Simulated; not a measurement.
# Ge2Ag2Ba, r2SCAN: a self-consistent calculation at fixed positions

Program: an electronic-structure code (development build), plane waves with its own PAW datasets. The cell is strained, with displaced atoms. It was generated, and needn't be a real material.

## Input

Lengths are in Å, energies in eV and positions fractional. Keys for the starting density, mixing and convergence are left out.

```yaml
crystal:
  lattice:
    - [0.053713, 4.724338, 0.050033]
    - [4.619398, 0.053713, -0.002761]
    - [2.339778, 2.330635, -5.397898]
  atoms:
    - { symbol: Ge, position: [0.423059, 0.404898, 0.232313] }
    - { symbol: Ge, position: [0.618802, 0.612621, 0.76826] }
    - { symbol: Ag, position: [0.751483, 0.265025, 0.508456] }
    - { symbol: Ag, position: [0.233931, 0.732052, 0.518233] }
    - { symbol: Ba, position: [0.966747, 0.998604, 0.044107] }
kpoints:
  mp_grid: { grid: [4, 4, 4], shift: [0.5, 0.5, 0.5] }
magnetization:
  spin_polarized: false
scf:
  occupations: { method: fermi_dirac }
  lower_state_search: "off"
hamiltonian:
  pseudopotentials: { kind: paw }
  xc: r2scan
basis:
  ecutwfc: 500
```

## Result

- Free energy: -29779.7609 eV per cell, -5955.9522 eV per atom (its zero depends on the PAW datasets)
- Energy extrapolated to zero smearing: -29779.7283 eV per cell
- Valence electrons: 76
- k-points at the start of the run: 32
- Spin: not polarised

Electrons near each atom are the smooth valence density's integral over a sphere (radii in Å: Ge 1.40, Ag 1.40, Ba 1.40). The spheres may overlap, only waves up to 11 Å⁻¹ are summed, and the values aren't ionic charges.

| Atom | Electrons |
|---|---|
| Ge 1 | 12.92 |
| Ge 2 | 12.92 |
| Ag 3 | 18.11 |
| Ag 4 | 18.06 |
| Ba 5 | 7.39 |

Long-wave Fourier components of the smooth valence density, as the integral over the cell of the density times exp(-iG·r), in electrons:

| h k l | d, Å | Re | Im |
|---|---|---|---|
| 0 0 1 | 5.421 | -23.7 | 0.88 |
| 1 0 0 | 4.364 | -11.4 | 3.73 |
| 1 0 1 | 4.296 | -10.3 | 1.68 |
| 0 1 1 | 4.251 | -8.23 | -0.74 |
| 0 1 0 | 4.247 | -15.7 | 1.01 |
| 1 1 1 | 3.341 | -3.13 | -3.24 |
| 1 -1 0 | 3.265 | -2.75 | -1.77 |
| 1 0 -1 | 2.900 | 9.76 | 0.04 |
| 1 1 0 | 2.862 | 32.6 | 0.95 |
| 0 1 2 | 2.848 | 13.6 | -2.13 |
| 0 1 -1 | 2.844 | 15.8 | 0.65 |
| 1 0 2 | 2.841 | 15.1 | -2.70 |
| 1 1 2 | 2.826 | 25.3 | -3.42 |
| 1 -1 -1 | 2.816 | 29.4 | 4.05 |

This state isn't known to be the ground state.
